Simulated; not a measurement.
# Lu2P4, a composed functional: a self-consistent calculation at fixed positions

Program: an electronic-structure code (development build), plane waves with its own PAW datasets. The cell is a known structure type with other elements put in, at an estimated volume. It was generated, and needn't be a real material.

## Input

Lengths are in Å, energies in eV and positions fractional. Keys for the starting density, mixing and convergence are left out.

```yaml
crystal:
  lattice:
    - [-4.447027, 2.581836, 0.0]
    - [0.0, 2.581836, 4.599833]
    - [4.447027, 2.581836, 0.0]
  atoms:
    - { symbol: Lu, position: [0.0, 0.0, 0.0] }
    - { symbol: Lu, position: [0.75, 0.5, 0.25] }
    - { symbol: P, position: [0.66328, 0.0, 0.33672] }
    - { symbol: P, position: [0.33672, 0.0, 0.66328] }
    - { symbol: P, position: [0.08672, 0.5, 0.91328] }
    - { symbol: P, position: [0.41328, 0.5, 0.58672] }
kpoints:
  mp_grid: { grid: [3, 2, 3], shift: [0, 0, 0] }
magnetization:
  spin_polarized: false
scf:
  occupations: { method: fermi_dirac }
hamiltonian:
  pseudopotentials: { kind: paw }
  xc: { preset: r2scan0, exx: 0.094 }
basis:
  ecutwfc: 500
```

## Result

The hybrid ran on the mesh above. Its free energy and density were then corrected to a 5×4×5 mesh, by adding the change that an r2SCAN run showed between the two meshes.

- Free energy: -32524.5217 eV per cell, -5420.7536 eV per atom (its zero depends on the PAW datasets)
- Valence electrons: 70
- k-points at the start of the run: 8
- Spin: not polarised

Electrons near each atom are the smooth valence density's integral over a sphere (radii in Å: Lu 1.40, P 1.39). The spheres may overlap, only waves up to 11 Å⁻¹ are summed, and the values aren't ionic charges.

| Atom | Electrons |
|---|---|
| Lu 1 | 23.01 |
| Lu 2 | 23.01 |
| P 3 | 4.44 |
| P 4 | 4.46 |
| P 5 | 4.44 |
| P 6 | 4.46 |

Long-wave Fourier components of the smooth valence density, as its integral over the cell times exp(-iG·r), in electrons:

| h k l | d, Å | Re | Im |
|---|---|---|---|
| 1 0 -1 | 4.447 | 0.00 | 0.02 |
| 1 0 0 | 4.017 | 16.9 | 16.9 |
| 1 1 0 | 4.017 | 16.9 | -16.9 |
| 0 0 1 | 4.017 | 16.9 | -16.9 |
| 0 1 1 | 4.017 | 16.9 | 16.9 |
| 1 1 -1 | 3.197 | 31.9 | 0.00 |
| 1 -1 -1 | 3.197 | 31.9 | 0.00 |
| 0 1 -1 | 2.528 | 14.2 | -14.2 |
| 0 2 1 | 2.528 | 14.2 | -14.2 |
| 1 2 0 | 2.528 | 14.2 | 14.2 |
| 1 -1 0 | 2.528 | 14.2 | -14.2 |
| 2 0 -1 | 2.476 | 17.2 | -17.2 |
| 2 1 -1 | 2.476 | 17.2 | 17.2 |
| 1 0 -2 | 2.476 | 17.2 | -17.2 |

This state isn't known to be the ground state.
